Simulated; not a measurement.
# Li4Si2Ba2, PBE: a self-consistent calculation at fixed positions

Program: an electronic-structure code (development build), plane waves with its own PAW datasets. The cell is strained, with displaced atoms. It was generated, and needn't be a real material.

## Input

Lengths are in Å, energies in eV and positions fractional. Keys for the starting density, mixing and convergence are left out.

```yaml
crystal:
  lattice:
    - [4.750324, 0.022221, 0.229801]
    - [0.031643, 6.90456, 0.007896]
    - [0.303007, 0.007311, 6.384691]
  atoms:
    - { symbol: Li, position: [0.040779, 0.223481, 0.574449] }
    - { symbol: Li, position: [0.999566, 0.716854, 0.611486] }
    - { symbol: Li, position: [0.478387, 0.252105, 0.37546] }
    - { symbol: Li, position: [0.52996, 0.74736, 0.405556] }
    - { symbol: Si, position: [0.005617, 0.486322, 0.272274] }
    - { symbol: Si, position: [0.474364, 0.992884, 0.715947] }
    - { symbol: Ba, position: [0.007152, 1.5e-05, 0.128797] }
    - { symbol: Ba, position: [0.458715, 0.503899, 0.904912] }
kpoints:
  mp_grid: { grid: [4, 3, 3], shift: [0.5, 0.5, 0.0] }
magnetization:
  spin_polarized: false
scf:
  occupations: { method: fermi_dirac }
  lower_state_search: "off"
hamiltonian:
  pseudopotentials: { kind: paw }
  xc: pbe
basis:
  ecutwfc: 420
```

## Result

- Free energy: -13990.6808 eV per cell, -1748.8351 eV per atom (its zero depends on the PAW datasets)
- Energy extrapolated to zero smearing: -13990.6495 eV per cell
- Valence electrons: 40
- k-points at the start of the run: 18
- Spin: not polarised

Electrons near each atom are the smooth valence density's integral over a sphere (radii in Å: Li 1.40, Si 1.40, Ba 1.40). The spheres may overlap, only waves up to 11 Å⁻¹ are summed, and the values aren't ionic charges.

| Atom | Electrons |
|---|---|
| Li 1 | 2.63 |
| Li 2 | 2.58 |
| Li 3 | 2.62 |
| Li 4 | 2.62 |
| Si 5 | 3.07 |
| Si 6 | 2.99 |
| Ba 7 | 7.37 |
| Ba 8 | 7.38 |

Long-wave Fourier components of the smooth valence density, as the integral over the cell of the density times exp(-iG·r), in electrons:

| h k l | d, Å | Re | Im |
|---|---|---|---|
| 0 1 0 | 6.904 | -0.17 | 0.02 |
| 0 0 1 | 6.363 | 2.01 | -1.69 |
| 1 0 0 | 4.734 | 0.21 | -2.86 |
| 0 1 1 | 4.683 | -2.16 | -2.60 |
| 0 1 -1 | 4.675 | 0.25 | 2.91 |
| 1 0 1 | 3.985 | 0.43 | -6.59 |
| 1 1 0 | 3.921 | 4.75 | 0.40 |
| 1 -1 0 | 3.888 | 7.08 | 1.01 |
| 1 0 -1 | 3.635 | -1.55 | 3.86 |
| 1 1 1 | 3.464 | 7.45 | 0.65 |
| 0 2 0 | 3.452 | 4.04 | -1.21 |
| 1 -1 1 | 3.438 | 5.65 | -0.52 |
| 1 1 -1 | 3.225 | 7.52 | 1.75 |
| 1 -1 -1 | 3.209 | 5.44 | 1.39 |

This state isn't known to be the ground state.
